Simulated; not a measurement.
# Sc4Sb2, PBE: a self-consistent calculation at fixed positions

Program: an electronic-structure code (development build), plane waves with its own PAW datasets. The cell is strained, with displaced atoms. It was generated, and needn't be a real material.

## Input

Lengths are in Å, energies in eV and positions fractional. Keys for the starting density, mixing and convergence are left out.

```yaml
crystal:
  lattice:
    - [4.12303, -0.08108, -0.133927]
    - [-0.08108, 4.023541, -0.133683]
    - [-0.248518, -0.248064, 7.801939]
  atoms:
    - { symbol: Sc, position: [0.737918, 0.22016, 0.995138] }
    - { symbol: Sc, position: [0.246947, 0.716477, 0.00096] }
    - { symbol: Sc, position: [0.244345, 0.249107, 0.342224] }
    - { symbol: Sc, position: [0.761984, 0.70204, 0.656221] }
    - { symbol: Sb, position: [0.235785, 0.238516, 0.717532] }
    - { symbol: Sb, position: [0.716955, 0.751641, 0.28245] }
kpoints:
  mp_grid: { grid: [5, 5, 3], shift: [0.5, 0.0, 0.0] }
magnetization:
  spin_polarized: false
scf:
  occupations: { method: fermi_dirac, width: 0.0203 }
  lower_state_search: "off"
hamiltonian:
  pseudopotentials: { kind: paw }
  xc: pbe
basis:
  ecutwfc: 420
```

## Result

- Free energy: -21516.2470 eV per cell, -3586.0412 eV per atom (its zero depends on the PAW datasets)
- Energy extrapolated to zero smearing: -21516.2440 eV per cell
- Valence electrons: 74
- k-points at the start of the run: 38
- Spin: not polarised

Electrons near each atom are the smooth valence density's integral over a sphere (radii in Å: Sc 1.40, Sb 1.40). The spheres may overlap, only waves up to 11 Å⁻¹ are summed, and the values aren't ionic charges.

| Atom | Electrons |
|---|---|
| Sc 1 | 9.72 |
| Sc 2 | 9.75 |
| Sc 3 | 9.57 |
| Sc 4 | 9.59 |
| Sb 5 | 13.42 |
| Sb 6 | 13.40 |

Long-wave Fourier components of the smooth valence density, as the integral over the cell of the density times exp(-iG·r), in electrons:

| h k l | d, Å | Re | Im |
|---|---|---|---|
| 0 0 1 | 7.777 | 3.44 | 0.19 |
| 1 0 0 | 4.114 | -0.86 | -0.24 |
| 0 1 0 | 4.014 | -1.57 | -0.35 |
| 0 0 2 | 3.888 | -10.3 | 0.32 |
| 1 0 -1 | 3.740 | -8.14 | -3.33 |
| 0 1 -1 | 3.669 | -7.59 | 1.30 |
| 1 0 1 | 3.541 | 6.61 | 3.13 |
| 0 1 1 | 3.474 | 8.92 | -1.08 |
| 1 -1 0 | 2.937 | 17.1 | 1.80 |
| 1 0 -2 | 2.924 | -3.57 | 1.51 |
| 0 1 -2 | 2.891 | -4.53 | -1.36 |
| 1 1 0 | 2.813 | -16.8 | -1.69 |
| 1 -1 1 | 2.749 | -17.4 | 2.13 |
| 1 -1 -1 | 2.746 | -24.5 | 2.79 |

This state isn't known to be the ground state.
